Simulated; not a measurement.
# K2WO6Fe, r2SCAN +U: a self-consistent calculation at fixed positions

Program: an electronic-structure code (development build), plane waves with its own PAW datasets. The cell is a slab in vacuum. It was generated, and needn't be a real material.

## Input

Lengths are in Å, energies in eV and positions fractional. Keys for the starting density, mixing and convergence are left out.

```yaml
crystal:
  lattice:
    - [5.559327, 0.0, 0.0]
    - [-2.929772, -12.187604, 0.0]
    - [0.0, 0.0, 18.48849611]
  atoms:
    - { symbol: K, position: [0.544889, 0.202246, 0.46097071], spin: 0.0 }
    - { symbol: K, position: [0.69272, 0.522873, 0.50352582], spin: 0.0 }
    - { symbol: W, position: [0.284334, 0.681658, 0.54025466], spin: 1.0 }
    - { symbol: O, position: [0.025948, 0.189091, 0.45974534], spin: 0.0 }
    - { symbol: O, position: [0.530744, 0.687857, 0.46899401], spin: 0.0 }
    - { symbol: O, position: [0.221964, 0.53263, 0.51744592], spin: 0.0 }
    - { symbol: O, position: [0.73496, 0.022443, 0.50413061], spin: 0.0 }
    - { symbol: O, position: [0.164593, 0.02029, 0.50447642], spin: 0.0 }
    - { symbol: O, position: [0.039906, 0.697021, 0.46741388], spin: 0.0 }
    - { symbol: Fe, position: [0.120614, 0.351221, 0.48348784], spin: -4.0 }
kpoints:
  mp_grid: { grid: [4, 2, 1], shift: [0.5, 0.0, 0.0] }
magnetization:
  spin_polarized: true
scf:
  occupations: { method: fermi_dirac }
hamiltonian:
  pseudopotentials: { kind: paw }
  xc: r2scan
  hubbard:
    projectors: all-electron-ortho-atomic
    sites: [{ species: W, l: d, u_eff: 3.04 }]
efield:
  axis: 3
  dipole_correction: true
  amplitude: 0.22
basis:
  ecutwfc: 500
```

## Result

- Free energy: -21359.4817 eV per cell, -2135.9482 eV per atom (its zero depends on the PAW datasets)
- Energy extrapolated to zero smearing: -21359.4567 eV per cell
- Valence electrons: 84
- k-points at the start of the run: 4
- Spin: collinear
- Total spin moment of the cell: about 1.9 μB

Electrons near each atom are the smooth valence density's integral over a sphere (radii in Å: K 1.40, W 1.40, O 0.95, Fe 1.40). The spheres may overlap, only waves up to 11 Å⁻¹ are summed, and the values aren't ionic charges. The spin moments are the program's own, from other spheres that don't overlap.

| Atom | Electrons | Spin moment, μB |
|---|---|---|
| K 1 | 7.83 | 0.01 |
| K 2 | 7.87 | 0.00 |
| W 3 | 12.64 | 0.38 |
| O 4 | 5.40 | 0.39 |
| O 5 | 5.56 | -0.11 |
| O 6 | 5.68 | -0.02 |
| O 7 | 5.11 | 1.67 |
| O 8 | 5.12 | 1.63 |
| O 9 | 5.51 | -0.10 |
| Fe 10 | 15.01 | -2.87 |

Eigenvalues of the Hubbard occupation matrices (spin up; spin down):

- W 3 5d: 0.34 0.37 0.42 0.42 0.85; 0.21 0.28 0.29 0.33 0.36

Long-wave Fourier components of the smooth valence density, as its integral over the cell times exp(-iG·r), in electrons:

| h k l | d, Å | Re | Im |
|---|---|---|---|
| 0 0 1 | 18.488 | -81.7 | -3.27 |
| 0 1 0 | 12.188 | -16.4 | -2.13 |
| 0 1 1 | 10.176 | 10.7 | 1.14 |
| 0 1 -1 | 10.176 | 21.2 | 3.45 |
| 0 0 2 | 9.244 | 75.1 | 6.36 |
| 0 1 2 | 7.365 | -5.13 | -0.65 |
| 0 1 -2 | 7.365 | -24.5 | -4.78 |
| 0 0 3 | 6.163 | -65.4 | -9.03 |
| 0 2 0 | 6.094 | -7.39 | -18.0 |
| 0 2 1 | 5.787 | 6.93 | 21.0 |
| 0 2 -1 | 5.787 | 6.19 | 13.2 |
| 0 1 3 | 5.500 | 0.35 | 0.67 |
| 0 1 -3 | 5.500 | 25.8 | 5.78 |
| 1 -1 0 | 5.434 | -4.29 | 19.5 |

This state isn't known to be the ground state.
